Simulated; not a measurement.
# Fe6Se6, BLYP: a self-consistent calculation at fixed positions

Program: an electronic-structure code (development build), plane waves with its own PAW datasets. The cell is a slab in vacuum. It was generated, and needn't be a real material.

## Input

Lengths are in Å, energies in eV and positions fractional. Keys for the starting density, mixing and convergence are left out.

```yaml
crystal:
  lattice:
    - [3.65585, 0.0, 0.0]
    - [1.712737, -3.031839, 0.0]
    - [0.0, 0.0, 33.19954424]
  atoms:
    - { symbol: Fe, position: [0.99361, 0.980909, 0.25602761] }
    - { symbol: Fe, position: [0.006163, 0.996834, 0.43621481] }
    - { symbol: Fe, position: [0.941489, 0.003446, 0.60896026] }
    - { symbol: Fe, position: [0.995075, 0.005737, 0.34779512] }
    - { symbol: Fe, position: [0.966153, 0.009982, 0.52215167] }
    - { symbol: Fe, position: [0.943936, 0.026105, 0.70102506] }
    - { symbol: Se, position: [0.308971, 0.331165, 0.3032693] }
    - { symbol: Se, position: [0.270461, 0.355606, 0.48300385] }
    - { symbol: Se, position: [0.311722, 0.340671, 0.65437986] }
    - { symbol: Se, position: [0.642245, 0.648349, 0.39290018] }
    - { symbol: Se, position: [0.643951, 0.722592, 0.56777842] }
    - { symbol: Se, position: [0.597689, 0.679068, 0.74397239] }
kpoints:
  mp_grid: { grid: [6, 6, 1], shift: [0.0, 0.5, 0.0] }
magnetization:
  spin_polarized: false
scf:
  occupations: { method: fermi_dirac }
  lower_state_search: "off"
hamiltonian:
  pseudopotentials: { kind: paw }
  xc: blyp
efield:
  axis: 3
  dipole_correction: true
  amplitude: 0.115
basis:
  ecutwfc: 420
```

## Result

- Free energy: -59806.5228 eV per cell, -4983.8769 eV per atom (its zero depends on the PAW datasets)
- Energy extrapolated to zero smearing: -59806.1185 eV per cell
- Valence electrons: 192
- k-points at the start of the run: 18
- Spin: not polarised

Electrons near each atom are the smooth valence density's integral over a sphere (radii in Å: Fe 1.40, Se 1.40). The spheres may overlap, only waves up to 11 Å⁻¹ are summed, and the values aren't ionic charges.

| Atom | Electrons |
|---|---|
| Fe 1 | 15.16 |
| Fe 2 | 15.67 |
| Fe 3 | 15.78 |
| Fe 4 | 15.64 |
| Fe 5 | 15.83 |
| Fe 6 | 15.60 |
| Se 7 | 15.11 |
| Se 8 | 15.26 |
| Se 9 | 15.13 |
| Se 10 | 15.19 |
| Se 11 | 15.27 |
| Se 12 | 14.90 |

Long-wave Fourier components of the smooth valence density, as the integral over the cell of the density times exp(-iG·r), in electrons:

| h k l | d, Å | Re | Im |
|---|---|---|---|
| 0 0 1 | 33.200 | -115 | 1.27 |
| 0 0 2 | 16.600 | -9.07 | -0.76 |
| 0 0 3 | 11.066 | 33.9 | -0.08 |
| 0 0 4 | 8.300 | 12.1 | -0.79 |
| 0 0 5 | 6.640 | -19.4 | 2.24 |
| 0 0 6 | 5.533 | -11.3 | -1.65 |
| 0 0 7 | 4.743 | 11.6 | -0.92 |
| 0 0 8 | 4.150 | 12.8 | 2.43 |
| 0 0 9 | 3.689 | -11.3 | -0.42 |
| 0 0 10 | 3.320 | -6.14 | -3.58 |
| 1 0 0 | 3.183 | 36.1 | 3.23 |
| 1 0 1 | 3.168 | -37.6 | -15.6 |
| 1 0 -1 | 3.168 | -10.6 | 12.5 |
| 1 0 2 | 3.126 | 8.05 | 1.77 |

This state isn't known to be the ground state. Spin polarisation was switched off, and a magnetic state may lie much lower.
